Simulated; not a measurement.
# Ag2GdIn, a composed functional: a self-consistent calculation at fixed positions

Program: an electronic-structure code (development build), plane waves with its own PAW datasets. The cell is strained, with displaced atoms. It was generated, and needn't be a real material.

## Input

Lengths are in Å, energies in eV and positions fractional. Keys for the starting density, mixing and convergence are left out.

```yaml
crystal:
  lattice:
    - [-0.058166, 3.451034, 3.211935]
    - [3.695419, -0.152734, 3.306503]
    - [3.630845, 3.481028, -0.08816]
  atoms:
    - { symbol: Ag, position: [0.302568, 0.216933, 0.229577] }
    - { symbol: Ag, position: [0.799595, 0.68255, 0.733094] }
    - { symbol: Gd, position: [0.009295, 0.983339, 0.061603], spin: 7.0 }
    - { symbol: In, position: [0.536671, 0.468601, 0.439494] }
kpoints:
  mp_grid: { grid: [5, 4, 5], shift: [0, 0, 0] }
magnetization:
  spin_polarized: true
scf:
  occupations: { method: fermi_dirac, width: 0.0255 }
hamiltonian:
  pseudopotentials: { kind: paw }
  xc: { exchange: pbe, correlation: pbe, exx: { coeff: 0.126 } }
basis:
  ecutwfc: 420
```

## Result

- Free energy: -30116.4463 eV per cell, -7529.1116 eV per atom (its zero depends on the PAW datasets)
- Energy extrapolated to zero smearing: -30116.4461 eV per cell
- Valence electrons: 69
- k-points at the start of the run: 51
- Spin: collinear
- Total spin moment of the cell: about 7.2 μB

Electrons near each atom are the smooth valence density's integral over a sphere (radii in Å: Ag 1.40, Gd 1.40, In 1.40). The spheres may overlap, only waves up to 11 Å⁻¹ are summed, and the values aren't ionic charges. The spin moments are the program's own, from other spheres that don't overlap.

| Atom | Electrons | Spin moment, μB |
|---|---|---|
| Ag 1 | 18.19 | 0.01 |
| Ag 2 | 18.16 | 0.01 |
| Gd 3 | 15.77 | 7.04 |
| In 4 | 11.52 | 0.00 |

Long-wave Fourier components of the smooth valence density, as its integral over the cell times exp(-iG·r), in electrons:

| h k l | d, Å | Re | Im |
|---|---|---|---|
| 0 1 0 | 4.163 | 0.48 | -1.53 |
| 0 0 1 | 4.071 | 3.46 | -8.34 |
| 1 0 0 | 4.006 | 3.34 | 1.49 |
| 1 1 1 | 3.926 | 6.27 | -7.01 |
| 0 1 1 | 3.691 | -6.86 | -10.6 |
| 1 0 1 | 3.537 | -8.38 | 1.89 |
| 1 1 0 | 3.300 | -7.47 | 0.40 |
| 1 -1 0 | 2.598 | 32.7 | -17.4 |
| 1 1 2 | 2.511 | 32.2 | 3.35 |
| 0 1 -1 | 2.480 | 34.5 | 7.11 |
| 1 2 1 | 2.461 | 32.4 | 9.83 |
| 1 0 -1 | 2.459 | 32.3 | -9.82 |
| 2 1 1 | 2.351 | 33.0 | -6.64 |
| 0 2 1 | 2.225 | 6.45 | -2.53 |

This state isn't known to be the ground state.
